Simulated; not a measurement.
# MgW2O2, RPBE with spin-orbit coupling: a self-consistent calculation at fixed positions

Program: an electronic-structure code (development build), plane waves with its own PAW datasets. The cell is a known structure type with other elements put in, at an estimated volume. It was generated, and needn't be a real material.

## Input

Lengths are in Å, energies in eV and positions fractional. Keys for the starting density, mixing and convergence are left out.

```yaml
crystal:
  lattice:
    - [1.637705, 2.836582, 0.0]
    - [-1.637705, 2.836582, 0.0]
    - [0.0, 0.0, 5.639117]
  atoms:
    - { symbol: Mg, position: [0.0, 0.0, 0.0] }
    - { symbol: W, position: [0.33333, 0.33334, 0.2759] }
    - { symbol: W, position: [0.66667, 0.66666, 0.7241] }
    - { symbol: O, position: [0.33333, 0.33334, 0.622] }
    - { symbol: O, position: [0.66667, 0.66666, 0.378] }
kpoints:
  mp_grid: { grid: [6, 6, 3], shift: [0.0, 0.0, 0.0] }
magnetization:
  noncollinear: true
  spin_orbit: true
scf:
  occupations: { method: gaussian, width: 0.0345 }
hamiltonian:
  pseudopotentials: { kind: paw_fr }
  xc: rpbe
basis:
  ecutwfc: 420
```

## Result

- Free energy: -23899.5066 eV per cell, -4779.9013 eV per atom (its zero depends on the PAW datasets)
- Energy extrapolated to zero smearing: -23899.5046 eV per cell
- Valence electrons: 50
- k-points at the start of the run: 17
- Spin: spinor wavefunctions, with every site's spin moment under 0.01 μB

Electrons near each atom are the smooth valence density's integral over a sphere (radii in Å: Mg 1.40, W 1.40, O 0.95). The spheres may overlap, only waves up to 11 Å⁻¹ are summed, and the values aren't ionic charges.

| Atom | Electrons |
|---|---|
| Mg 1 | 10.37 |
| W 2 | 13.31 |
| W 3 | 13.31 |
| O 4 | 6.04 |
| O 5 | 6.04 |

Long-wave Fourier components of the smooth valence density, as its integral over the cell times exp(-iG·r), in electrons:

| h k l | d, Å | Re | Im |
|---|---|---|---|
| 0 0 1 | 5.639 | -2.55 | 0.00 |
| 1 1 0 | 2.837 | -4.10 | 0.00 |
| 0 1 0 | 2.837 | -4.10 | 0.00 |
| 1 0 0 | 2.837 | -4.10 | 0.00 |
| 0 0 2 | 2.820 | -5.62 | 0.00 |
| 1 1 1 | 2.534 | 15.8 | 0.00 |
| 1 1 -1 | 2.534 | 4.87 | 0.00 |
| 0 1 1 | 2.534 | 4.87 | 0.00 |
| 0 1 -1 | 2.534 | 15.8 | 0.00 |
| 1 0 1 | 2.534 | 4.87 | 0.00 |
| 1 0 -1 | 2.534 | 15.8 | 0.00 |
| 0 1 2 | 2.000 | 6.27 | 0.00 |
| 0 1 -2 | 2.000 | 12.2 | 0.00 |
| 1 0 2 | 2.000 | 6.27 | 0.00 |

This state isn't known to be the ground state.
